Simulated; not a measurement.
# S4MnGa2, PBE with spin-orbit coupling: a self-consistent calculation at fixed positions

Program: an electronic-structure code (development build), plane waves with its own PAW datasets. The cell is a known structure type with other elements put in, then strained and with its atoms displaced. It was generated, and needn't be a real material.

## Input

Lengths are in Å, energies in eV and positions fractional. Keys for the starting density, mixing and convergence are left out.

```yaml
crystal:
  lattice:
    - [-0.015744, 5.573731, 0.012594]
    - [5.560761, -0.015744, 0.001772]
    - [2.770828, 2.767056, -5.301695]
  atoms:
    - { symbol: S, position: [0.384793, 0.339657, 0.76857] }
    - { symbol: S, position: [0.626242, 0.136351, 0.239346] }
    - { symbol: S, position: [0.842465, 0.886163, 0.79218] }
    - { symbol: S, position: [0.129942, 0.625226, 0.219096] }
    - { symbol: Mn, position: [0.287337, 0.797894, 0.492264], spin: 4.5, spin_axis: [0.42039, 0.41982, -0.80438] }
    - { symbol: Ga, position: [0.75551, 0.247802, 0.518142] }
    - { symbol: Ga, position: [0.970306, 0.9989, 0.014328] }
kpoints:
  mp_grid: { grid: [4, 4, 4], shift: [0.0, 0.0, 0.0] }
magnetization:
  noncollinear: true
  spin_orbit: true
scf:
  occupations: { method: fermi_dirac }
hamiltonian:
  pseudopotentials: { kind: paw_fr }
  xc: pbe
basis:
  ecutwfc: 420
```

## Result

- Free energy: -15077.1248 eV per cell, -2153.8750 eV per atom (its zero depends on the PAW datasets)
- Energy extrapolated to zero smearing: -15077.1246 eV per cell
- Valence electrons: 65
- k-points at the start of the run: 64
- Spin: spinor wavefunctions
- Total spin moment of the cell: about (2.1, 2.1, -4.0) μB

Electrons near each atom are the smooth valence density's integral over a sphere (radii in Å: S 1.32, Mn 1.40, Ga 1.40). The spheres may overlap, only waves up to 11 Å⁻¹ are summed, and the values aren't ionic charges. The spin moments are the program's own, under a smooth weight round each atom that overlaps its neighbours', so an atom can show some of a neighbour's spin and they needn't add up to the total.

| Atom | Electrons | Spin moment (x, y, z), μB |
|---|---|---|
| S 1 | 5.33 | 0.02, 0.02, -0.04 |
| S 2 | 5.49 | 0.06, 0.06, -0.12 |
| S 3 | 5.43 | 0.02, 0.02, -0.04 |
| S 4 | 5.26 | 0.02, 0.02, -0.04 |
| Mn 5 | 14.04 | 1.68, 1.68, -3.22 |
| Ga 6 | 12.12 | 0.01, 0.01, -0.02 |
| Ga 7 | 12.33 | 0.01, 0.01, -0.03 |

Long-wave Fourier components of the smooth valence density, as its integral over the cell times exp(-iG·r), in electrons:

| h k l | d, Å | Re | Im |
|---|---|---|---|
| 0 0 1 | 5.309 | -9.89 | -0.45 |
| 1 0 0 | 4.944 | 7.16 | 1.33 |
| 0 1 0 | 4.927 | 15.6 | 0.17 |
| 1 0 1 | 4.926 | 11.6 | 2.04 |
| 0 1 1 | 4.925 | 9.72 | -0.50 |
| 1 -1 0 | 3.948 | -12.1 | 1.36 |
| 1 1 1 | 3.925 | -10.2 | 8.85 |
| 1 -1 -1 | 3.172 | 29.2 | -7.90 |
| 1 -1 1 | 3.164 | 29.2 | 11.9 |
| 1 1 0 | 3.162 | 26.9 | 7.67 |
| 1 1 2 | 3.151 | 27.6 | -17.7 |
| 1 0 -1 | 2.994 | 12.9 | 4.00 |
| 0 1 -1 | 2.987 | 3.86 | -0.09 |
| 0 1 2 | 2.985 | 8.55 | 1.85 |

This state isn't known to be the ground state.
